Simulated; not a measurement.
# YBr2Ni2, r2SCAN +U with spin-orbit coupling: a self-consistent calculation at fixed positions

Program: an electronic-structure code (development build), plane waves with its own PAW datasets. The cell is a known structure type with other elements put in, at an estimated volume. It was generated, and needn't be a real material.

## Input

Lengths are in Å, energies in eV and positions fractional. Keys for the starting density, mixing and convergence are left out.

```yaml
crystal:
  lattice:
    - [0.0, 4.329536, 0.0]
    - [4.329536, 0.0, 0.0]
    - [2.164768, 2.164768, -5.26608]
  atoms:
    - { symbol: "Y", position: [0.0, 0.0, 0.0] }
    - { symbol: Br, position: [0.375, 0.375, 0.25] }
    - { symbol: Br, position: [0.625, 0.625, 0.75] }
    - { symbol: Ni, position: [0.75, 0.25, 0.5], spin: 2, spin_axis: [-0.4813, -0.82825, 0.28697] }
    - { symbol: Ni, position: [0.25, 0.75, 0.5], spin: 2, spin_axis: [-0.4813, -0.82825, 0.28697] }
kpoints:
  mp_grid: { grid: [5, 5, 4], shift: [0.5, 0.5, 0.5] }
magnetization:
  noncollinear: true
  spin_orbit: true
scf:
  occupations: { method: fermi_dirac }
hamiltonian:
  pseudopotentials: { kind: paw_fr }
  xc: r2scan
  hubbard:
    projectors: all-electron-ortho-atomic
    sites: [{ species: Ni, l: d, u_eff: 6.53 }]
basis:
  ecutwfc: 500
```

## Result

- Free energy: -21116.5656 eV per cell, -4223.3131 eV per atom (its zero depends on the PAW datasets)
- Energy extrapolated to zero smearing: -21116.5125 eV per cell
- Valence electrons: 61
- k-points at the start of the run: 50
- Spin: spinor wavefunctions
- Total spin moment of the cell: about (-0.9, -1.5, 0.5) μB

Electrons near each atom are the smooth valence density's integral over a sphere (radii in Å: Y 1.40, Br 1.40, Ni 1.38). The spheres may overlap, only waves up to 11 Å⁻¹ are summed, and the values aren't ionic charges. The spin moments are the program's own, under a smooth weight round each atom that overlaps its neighbours', so an atom can show some of a neighbour's spin and they needn't add up to the total.

| Atom | Electrons | Spin moment (x, y, z), μB |
|---|---|---|
| Y 1 | 8.77 | 0.03, 0.04, -0.01 |
| Br 2 | 6.31 | -0.01, -0.01, 0.01 |
| Br 3 | 6.31 | -0.01, -0.01, 0.01 |
| Ni 4 | 17.42 | -0.45, -0.77, 0.27 |
| Ni 5 | 17.42 | -0.45, -0.77, 0.27 |

Eigenvalues of the Hubbard occupation matrices (spin and orbital together):

- Ni 4 3d: 0.04 0.96 0.97 0.97 0.97 0.98 0.98 0.99 0.99 0.99
- Ni 5 3d: 0.04 0.96 0.97 0.97 0.97 0.98 0.98 0.99 0.99 0.99

Long-wave Fourier components of the smooth valence density, as its integral over the cell times exp(-iG·r), in electrons:

| h k l | d, Å | Re | Im |
|---|---|---|---|
| 0 0 1 | 5.266 | -24.4 | 0.00 |
| 0 1 0 | 4.004 | 0.91 | 0.00 |
| 0 1 1 | 4.004 | 0.91 | 0.00 |
| 1 0 0 | 4.004 | 0.90 | 0.00 |
| 1 0 1 | 4.004 | 0.90 | 0.00 |
| 1 1 1 | 3.061 | -16.5 | 0.00 |
| 1 -1 0 | 3.061 | -16.5 | 0.00 |
| 0 1 2 | 2.727 | 7.92 | 0.00 |
| 0 1 -1 | 2.727 | 7.92 | 0.00 |
| 1 0 2 | 2.727 | 7.92 | 0.00 |
| 1 0 -1 | 2.727 | 7.91 | 0.00 |
| 1 1 0 | 2.647 | 30.0 | 0.00 |
| 1 1 2 | 2.647 | 30.0 | 0.00 |
| 1 -1 1 | 2.647 | 30.0 | 0.00 |

This state isn't known to be the ground state.
